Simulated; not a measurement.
# Au, r2SCAN: a self-consistent calculation at fixed positions

Program: an electronic-structure code (development build), plane waves with its own PAW datasets. The cell is a known structure type with other elements put in, then strained and with its atoms displaced. It was generated, and needn't be a real material.

## Input

Lengths are in Å, energies in eV and positions fractional. Keys for the starting density, mixing and convergence are left out.

```yaml
crystal:
  lattice:
    - [-0.000667, 2.027314, 2.027494]
    - [2.027235, -0.000432, 2.027259]
    - [2.027121, 2.026964, -0.000318]
  atoms:
    - { symbol: Au, position: [0.9659, 0.996963, 0.986208] }
kpoints:
  mp_grid: { grid: [8, 8, 8], shift: [0.0, 0.0, 0.0] }
magnetization:
  spin_polarized: false
scf:
  occupations: { method: gaussian, width: 0.2989 }
  lower_state_search: "off"
hamiltonian:
  pseudopotentials: { kind: paw }
  xc: r2scan
basis:
  ecutwfc: 500
```

## Result

- Free energy: -13163.4545 eV per cell, -13163.4545 eV per atom (its zero depends on the PAW datasets)
- Energy extrapolated to zero smearing: -13163.4431 eV per cell
- Valence electrons: 19
- k-points at the start of the run: 260
- Spin: not polarised

Electrons near each atom are the smooth valence density's integral over a sphere (radii in Å: Au 1.40). The spheres may overlap, only waves up to 11 Å⁻¹ are summed, and the values aren't ionic charges.

| Atom | Electrons |
|---|---|
| Au 1 | 17.93 |

Long-wave Fourier components of the smooth valence density, as its integral over the cell times exp(-iG·r), in electrons:

| h k l | d, Å | Re | Im |
|---|---|---|---|
| 1 0 0 | 2.342 | 8.76 | 1.91 |
| 0 1 0 | 2.341 | 8.96 | 0.17 |
| 0 0 1 | 2.341 | 8.93 | 0.78 |
| 1 1 1 | 2.341 | 8.50 | 2.82 |
| 1 1 0 | 2.027 | 7.05 | 1.68 |
| 0 1 1 | 2.027 | 7.21 | 0.77 |
| 1 0 1 | 2.027 | 6.92 | 2.15 |
| 1 -1 0 | 1.434 | 3.26 | 0.64 |
| 1 0 -1 | 1.434 | 3.29 | 0.42 |
| 0 1 -1 | 1.434 | 3.31 | -0.22 |
| 2 1 1 | 1.434 | 2.86 | 1.69 |
| 1 2 1 | 1.433 | 3.13 | 1.10 |
| 1 1 2 | 1.433 | 3.05 | 1.31 |
| 1 -1 -1 | 1.223 | 1.83 | 0.20 |

This state isn't known to be the ground state.
